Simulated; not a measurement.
# Be2O2, r2SCAN: a self-consistent calculation at fixed positions

Program: an electronic-structure code (development build), plane waves with its own PAW datasets. The cell is a known structure type with other elements put in, at an estimated volume, with no exact symmetry. It was generated, and needn't be a real material.

## Input

Lengths are in Å, energies in eV and positions fractional. Keys for the starting density, mixing and convergence are left out.

```yaml
crystal:
  lattice:
    - [2.77357238, -0.00233625, -0.00195022]
    - [-1.3888101, 2.39996999, 0.00298298]
    - [-0.00316547, 0.00376407, 4.49841037]
  atoms:
    - { symbol: Be, position: [0.353305, 0.677897, 0.012948] }
    - { symbol: Be, position: [0.683492, 0.357271, 0.499139] }
    - { symbol: O, position: [0.330759, 0.660086, 0.374428] }
    - { symbol: O, position: [0.656601, 0.328004, 0.879054] }
kpoints:
  mp_grid: { grid: [7, 7, 4], shift: [0.0, 0.0, 0.0] }
magnetization:
  spin_polarized: false
scf:
  occupations: { method: fermi_dirac }
  lower_state_search: "off"
hamiltonian:
  pseudopotentials: { kind: paw }
  xc: r2scan
basis:
  ecutwfc: 500
```

## Result

- Free energy: -1330.3375 eV per cell, -332.5844 eV per atom (its zero depends on the PAW datasets)
- Energy extrapolated to zero smearing: -1330.3375 eV per cell
- Valence electrons: 16
- k-points at the start of the run: 99
- Spin: not polarised

Electrons near each atom are the smooth valence density's integral over a sphere (radii in Å: Be 1.31, O 0.95). The spheres may overlap, only waves up to 11 Å⁻¹ are summed, and the values aren't ionic charges.

| Atom | Electrons |
|---|---|
| Be 1 | 3.94 |
| Be 2 | 3.78 |
| O 3 | 5.93 |
| O 4 | 5.90 |

Long-wave Fourier components of the smooth valence density, as the integral over the cell of the density times exp(-iG·r), in electrons:

| h k l | d, Å | Re | Im |
|---|---|---|---|
| 0 0 1 | 4.498 | 0.13 | -0.19 |
| 1 -1 0 | 2.403 | -3.89 | 0.01 |
| 1 0 0 | 2.399 | -4.26 | -0.15 |
| 0 1 0 | 2.399 | -4.14 | -0.11 |
| 0 0 2 | 2.249 | 0.50 | 7.17 |
| 1 -1 -1 | 2.121 | -4.15 | -4.03 |
| 0 1 1 | 2.118 | 4.20 | -3.70 |
| 1 -1 1 | 2.118 | 4.10 | -3.91 |
| 1 0 -1 | 2.117 | 3.77 | 3.96 |
| 1 0 1 | 2.117 | -4.23 | 3.73 |
| 0 1 -1 | 2.115 | -3.88 | -4.10 |
| 1 -1 -2 | 1.644 | -0.03 | 1.95 |
| 0 1 2 | 1.642 | 0.02 | -2.31 |
| 1 0 -2 | 1.641 | -0.15 | 2.37 |

This state isn't known to be the ground state.
